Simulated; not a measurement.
# Sm2Ni2Al8, PBE: a self-consistent calculation at fixed positions

Program: an electronic-structure code (development build), plane waves with its own PAW datasets. The cell is strained, with displaced atoms. It was generated, and needn't be a real material.

## Input

Lengths are in Å, energies in eV and positions fractional. Keys for the starting density, mixing and convergence are left out.

```yaml
crystal:
  lattice:
    - [4.102993, -0.086641, -0.038014]
    - [2.216344, -7.850214, 0.079762]
    - [0.061363, 0.083797, -6.297828]
  atoms:
    - { symbol: Sm, position: [0.380728, 0.235006, 0.753062] }
    - { symbol: Sm, position: [0.605706, 0.772983, 0.248063] }
    - { symbol: Ni, position: [0.709963, 0.552307, 0.757994] }
    - { symbol: Ni, position: [0.284654, 0.454897, 0.249598] }
    - { symbol: Al, position: [0.186054, 0.614223, 0.945133] }
    - { symbol: Al, position: [0.809103, 0.380859, 0.444935] }
    - { symbol: Al, position: [0.785382, 0.389299, 0.048427] }
    - { symbol: Al, position: [0.186559, 0.609869, 0.54509] }
    - { symbol: Al, position: [0.57402, 0.842335, 0.754162] }
    - { symbol: Al, position: [0.432824, 0.148724, 0.253204] }
    - { symbol: Al, position: [0.005776, 0.997469, 0.995882] }
    - { symbol: Al, position: [0.007272, 0.000165, 0.498825] }
kpoints:
  mp_grid: { grid: [5, 3, 3], shift: [0.0, 0.5, 0.0] }
magnetization:
  spin_polarized: false
scf:
  occupations: { method: fermi_dirac }
  lower_state_search: "off"
hamiltonian:
  pseudopotentials: { kind: paw }
  xc: pbe
basis:
  ecutwfc: 420
```

## Result

- Free energy: -32465.7218 eV per cell, -2705.4768 eV per atom (its zero depends on the PAW datasets)
- Energy extrapolated to zero smearing: -32464.9600 eV per cell
- Valence electrons: 92
- k-points at the start of the run: 23
- Spin: not polarised

Electrons near each atom are the smooth valence density's integral over a sphere (radii in Å: Sm 1.40, Ni 1.38, Al 1.40). The spheres may overlap, only waves up to 11 Å⁻¹ are summed, and the values aren't ionic charges.

| Atom | Electrons |
|---|---|
| Sm 1 | 13.83 |
| Sm 2 | 13.85 |
| Ni 3 | 18.20 |
| Ni 4 | 18.19 |
| Al 5 | 2.49 |
| Al 6 | 2.41 |
| Al 7 | 2.51 |
| Al 8 | 2.50 |
| Al 9 | 2.23 |
| Al 10 | 2.17 |
| Al 11 | 2.05 |
| Al 12 | 2.04 |

Long-wave Fourier components of the smooth valence density, as its integral over the cell times exp(-iG·r), in electrons:

| h k l | d, Å | Re | Im |
|---|---|---|---|
| 0 1 0 | 7.800 | -29.1 | 0.71 |
| 0 0 1 | 6.295 | 1.32 | -0.03 |
| 0 1 -1 | 4.964 | -11.6 | 0.74 |
| 0 1 1 | 4.836 | 9.87 | -0.10 |
| 1 1 0 | 4.007 | -16.2 | -0.26 |
| 1 0 0 | 3.924 | -21.7 | -0.80 |
| 0 2 0 | 3.900 | 6.15 | -0.07 |
| 1 1 1 | 3.400 | 15.4 | -1.09 |
| 1 0 1 | 3.369 | -15.8 | 0.85 |
| 1 1 -1 | 3.361 | -15.8 | -0.21 |
| 0 2 -1 | 3.355 | -20.3 | 0.71 |
| 1 0 -1 | 3.292 | 14.8 | 0.57 |
| 1 2 0 | 3.288 | 20.1 | -0.64 |
| 0 2 1 | 3.276 | 20.7 | -1.40 |

This state isn't known to be the ground state.
